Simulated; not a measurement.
# SbMn2Na3O6, PBE: a self-consistent calculation at fixed positions

Program: an electronic-structure code (development build), plane waves with its own PAW datasets. The cell is strained, with displaced atoms. It was generated, and needn't be a real material.

## Input

Lengths are in Å, energies in eV and positions fractional. Keys for the starting density, mixing and convergence are left out.

```yaml
crystal:
  lattice:
    - [2.72796, 4.848975, 0.072974]
    - [2.7756, -4.876552, -0.003496]
    - [1.794196, -0.052874, -5.45689]
  atoms:
    - { symbol: Sb, position: [0.010067, 0.996007, 0.039893] }
    - { symbol: Mn, position: [0.655522, 0.284911, 0.020124] }
    - { symbol: Mn, position: [0.335232, 0.664113, 0.998387] }
    - { symbol: Na, position: [0.441381, 0.486558, 0.533268] }
    - { symbol: Na, position: [0.824142, 0.15082, 0.505604] }
    - { symbol: Na, position: [0.151502, 0.803115, 0.523542] }
    - { symbol: O, position: [0.670936, 0.961773, 0.170497] }
    - { symbol: O, position: [0.067823, 0.308566, 0.837976] }
    - { symbol: O, position: [0.29631, 0.032405, 0.838351] }
    - { symbol: O, position: [0.943283, 0.653983, 0.251367] }
    - { symbol: O, position: [0.742312, 0.743998, 0.785418] }
    - { symbol: O, position: [0.217957, 0.229581, 0.181062] }
kpoints:
  mp_grid: { grid: [4, 4, 4], shift: [0.0, 0.5, 0.0] }
magnetization:
  spin_polarized: false
scf:
  occupations: { method: fermi_dirac }
  lower_state_search: "off"
hamiltonian:
  pseudopotentials: { kind: paw }
  xc: pbe
basis:
  ecutwfc: 420
```

## Result

- Free energy: -22138.7523 eV per cell, -1844.8960 eV per atom (its zero depends on the PAW datasets)
- Energy extrapolated to zero smearing: -22138.5646 eV per cell
- Valence electrons: 108
- k-points at the start of the run: 32
- Spin: not polarised

Electrons near each atom are the smooth valence density's integral over a sphere (radii in Å: Sb 1.40, Mn 1.40, Na 1.40, O 0.95). The spheres may overlap, only waves up to 11 Å⁻¹ are summed, and the values aren't ionic charges.

| Atom | Electrons |
|---|---|
| Sb 1 | 15.93 |
| Mn 2 | 14.28 |
| Mn 3 | 14.19 |
| Na 4 | 8.42 |
| Na 5 | 8.36 |
| Na 6 | 8.49 |
| O 7 | 5.83 |
| O 8 | 5.84 |
| O 9 | 5.86 |
| O 10 | 5.70 |
| O 11 | 5.56 |
| O 12 | 5.96 |

Long-wave Fourier components of the smooth valence density, as its integral over the cell times exp(-iG·r), in electrons:

| h k l | d, Å | Re | Im |
|---|---|---|---|
| 0 0 1 | 5.479 | 26.5 | -1.96 |
| 1 -1 0 | 4.862 | 4.26 | 4.05 |
| 0 1 0 | 4.628 | 7.53 | -1.12 |
| 1 0 0 | 4.611 | 5.42 | -3.89 |
| 0 1 1 | 4.134 | 4.95 | -7.94 |
| 1 0 1 | 4.080 | 2.12 | -5.44 |
| 1 -1 -1 | 3.666 | 1.11 | -0.76 |
| 1 -1 1 | 3.608 | -2.00 | 2.74 |
| 1 0 -1 | 3.152 | -6.70 | 1.66 |
| 0 1 -1 | 3.139 | 6.82 | -1.89 |
| 1 -2 0 | 2.764 | 1.23 | -3.02 |
| 2 -1 0 | 2.752 | 5.95 | -8.97 |
| 0 0 2 | 2.739 | 27.5 | -8.36 |
| 1 1 1 | 2.705 | 11.4 | -4.40 |

This state isn't known to be the ground state.
